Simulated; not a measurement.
# Rh3B2Nd, LDA: a self-consistent calculation at fixed positions

Program: an electronic-structure code (development build), plane waves with its own PAW datasets. The cell is a slab in vacuum. It was generated, and needn't be a real material.

## Input

Lengths are in Å, energies in eV and positions fractional. Keys for the starting density, mixing and convergence are left out.

```yaml
crystal:
  lattice:
    - [3.121138, 0.0, 0.0]
    - [0.022554, 5.496086, 0.0]
    - [0.0, 0.0, 15.936285]
  atoms:
    - { symbol: Rh, position: [0.522641, 0.426583, 0.042698] }
    - { symbol: Rh, position: [0.479097, 0.164858, 0.198458] }
    - { symbol: Rh, position: [0.50906, 0.698778, 0.200635] }
    - { symbol: B, position: [0.995864, 0.955089, 0.241793] }
    - { symbol: B, position: [0.992767, 0.412314, 0.156921] }
    - { symbol: Nd, position: [0.003703, 0.93142, 0.043288] }
kpoints:
  mp_grid: { grid: [6, 4, 1], shift: [0.0, 0.5, 0.0] }
magnetization:
  spin_polarized: false
scf:
  occupations: { method: cold, width: 0.2516 }
  lower_state_search: "off"
hamiltonian:
  pseudopotentials: { kind: paw }
  xc: lda
basis:
  ecutwfc: 420
```

## Result

- Free energy: -26275.7803 eV per cell, -4379.2967 eV per atom (its zero depends on the PAW datasets)
- Energy extrapolated to zero smearing: -26275.6646 eV per cell
- Valence electrons: 71
- k-points at the start of the run: 12
- Spin: not polarised

Electrons near each atom are the smooth valence density's integral over a sphere (radii in Å: Rh 1.40, B 1.15, Nd 1.40). The spheres may overlap, only waves up to 11 Å⁻¹ are summed, and the values aren't ionic charges.

| Atom | Electrons |
|---|---|
| Rh 1 | 16.07 |
| Rh 2 | 16.66 |
| Rh 3 | 16.35 |
| B 4 | 2.83 |
| B 5 | 2.72 |
| Nd 6 | 11.58 |

Long-wave Fourier components of the smooth valence density, as its integral over the cell times exp(-iG·r), in electrons:

| h k l | d, Å | Re | Im |
|---|---|---|---|
| 0 0 1 | 15.936 | 41.3 | -45.1 |
| 0 0 2 | 7.968 | -5.06 | -36.0 |
| 0 1 0 | 5.496 | -0.42 | -1.38 |
| 0 0 3 | 5.312 | -8.92 | 0.33 |
| 0 1 1 | 5.196 | -2.98 | -4.79 |
| 0 1 -1 | 5.196 | -3.80 | -0.05 |
| 0 1 2 | 4.524 | -7.91 | -1.87 |
| 0 1 -2 | 4.524 | -5.02 | -4.48 |
| 0 0 4 | 3.984 | 18.3 | 7.09 |
| 0 1 3 | 3.820 | -6.70 | 4.30 |
| 0 1 -3 | 3.820 | -0.48 | -7.00 |
| 0 1 4 | 3.226 | -1.33 | 5.48 |
| 0 1 -4 | 3.226 | 2.94 | -4.06 |
| 0 0 5 | 3.187 | 27.1 | -17.6 |

This state isn't known to be the ground state.
